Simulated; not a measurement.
# Cl12Ru4, a composed functional: a self-consistent calculation at fixed positions

Program: an electronic-structure code (development build), plane waves with its own PAW datasets. The cell is disordered. It was generated, and needn't be a real material.

## Input

Lengths are in Å, energies in eV and positions fractional. Keys for the starting density, mixing and convergence are left out.

```yaml
crystal:
  lattice:
    - [6.188836, -2.148129, -1.861271]
    - [4.706675, 6.020678, -2.727188]
    - [-0.156219, 0.174643, 8.150312]
  atoms:
    - { symbol: Cl, position: [0.694813, 0.84977, 0.363878] }
    - { symbol: Cl, position: [0.71182, 0.039443, 0.151332] }
    - { symbol: Cl, position: [0.295061, 0.03957, 0.465062] }
    - { symbol: Cl, position: [0.657074, 0.553644, 0.424215] }
    - { symbol: Ru, position: [0.684613, 0.913953, 0.750689] }
    - { symbol: Ru, position: [0.096848, 0.685727, 0.025237] }
    - { symbol: Ru, position: [0.304343, 0.356334, 0.350721] }
    - { symbol: Ru, position: [0.617365, 0.615694, 0.918823] }
    - { symbol: Cl, position: [0.424052, 0.308911, 0.725328] }
    - { symbol: Cl, position: [0.130583, 0.771179, 0.420376] }
    - { symbol: Cl, position: [0.24854, 0.1768, 0.894508] }
    - { symbol: Cl, position: [0.942541, 0.227292, 0.076757] }
    - { symbol: Cl, position: [0.951392, 0.392305, 0.68049] }
    - { symbol: Cl, position: [0.164122, 0.851769, 0.773168] }
    - { symbol: Cl, position: [0.516963, 0.379915, 0.085537] }
    - { symbol: Cl, position: [0.334517, 0.967029, 0.123471] }
kpoints:
  mp_grid: { grid: [3, 3, 3], shift: [0.5, 0.5, 0.0] }
magnetization:
  spin_polarized: false
scf:
  occupations: { method: fermi_dirac }
  lower_state_search: "off"
hamiltonian:
  pseudopotentials: { kind: paw }
  xc: { exchange: r2scan, correlation: pbe }
basis:
  ecutwfc: 500
```

## Result

- Free energy: -36542.2460 eV per cell, -2283.8904 eV per atom (its zero depends on the PAW datasets)
- Energy extrapolated to zero smearing: -36541.8444 eV per cell
- Valence electrons: 148
- k-points at the start of the run: 14
- Spin: not polarised

Electrons near each atom are the smooth valence density's integral over a sphere (radii in Å: Cl 1.28, Ru 1.40). The spheres may overlap, only waves up to 11 Å⁻¹ are summed, and the values aren't ionic charges.

| Atom | Electrons |
|---|---|
| Cl 1 | 6.05 |
| Cl 2 | 6.08 |
| Cl 3 | 6.10 |
| Cl 4 | 6.03 |
| Ru 5 | 14.28 |
| Ru 6 | 14.30 |
| Ru 7 | 14.25 |
| Ru 8 | 14.31 |
| Cl 9 | 6.09 |
| Cl 10 | 6.03 |
| Cl 11 | 6.07 |
| Cl 12 | 6.07 |
| Cl 13 | 6.01 |
| Cl 14 | 6.09 |
| Cl 15 | 6.08 |
| Cl 16 | 6.08 |

Long-wave Fourier components of the smooth valence density, as the integral over the cell of the density times exp(-iG·r), in electrons:

| h k l | d, Å | Re | Im |
|---|---|---|---|
| 0 0 1 | 7.546 | 18.3 | 1.97 |
| 0 1 0 | 7.259 | -0.53 | 9.70 |
| 1 0 0 | 6.165 | -13.1 | -6.93 |
| 0 1 -1 | 6.024 | 5.56 | 3.95 |
| 1 1 0 | 5.672 | -13.9 | 9.85 |
| 1 1 -1 | 5.654 | 2.24 | 3.90 |
| 1 0 -1 | 5.308 | 16.2 | 6.14 |
| 0 1 1 | 4.687 | -11.8 | 13.0 |
| 1 0 1 | 4.374 | -9.73 | 4.40 |
| 1 -1 0 | 4.099 | 16.0 | -4.40 |
| 1 2 -1 | 3.922 | 5.11 | 2.94 |
| 1 1 1 | 3.892 | 19.2 | -7.64 |
| 1 1 -2 | 3.875 | 9.23 | -3.21 |
| 0 0 2 | 3.773 | 3.35 | 15.3 |

This state isn't known to be the ground state.
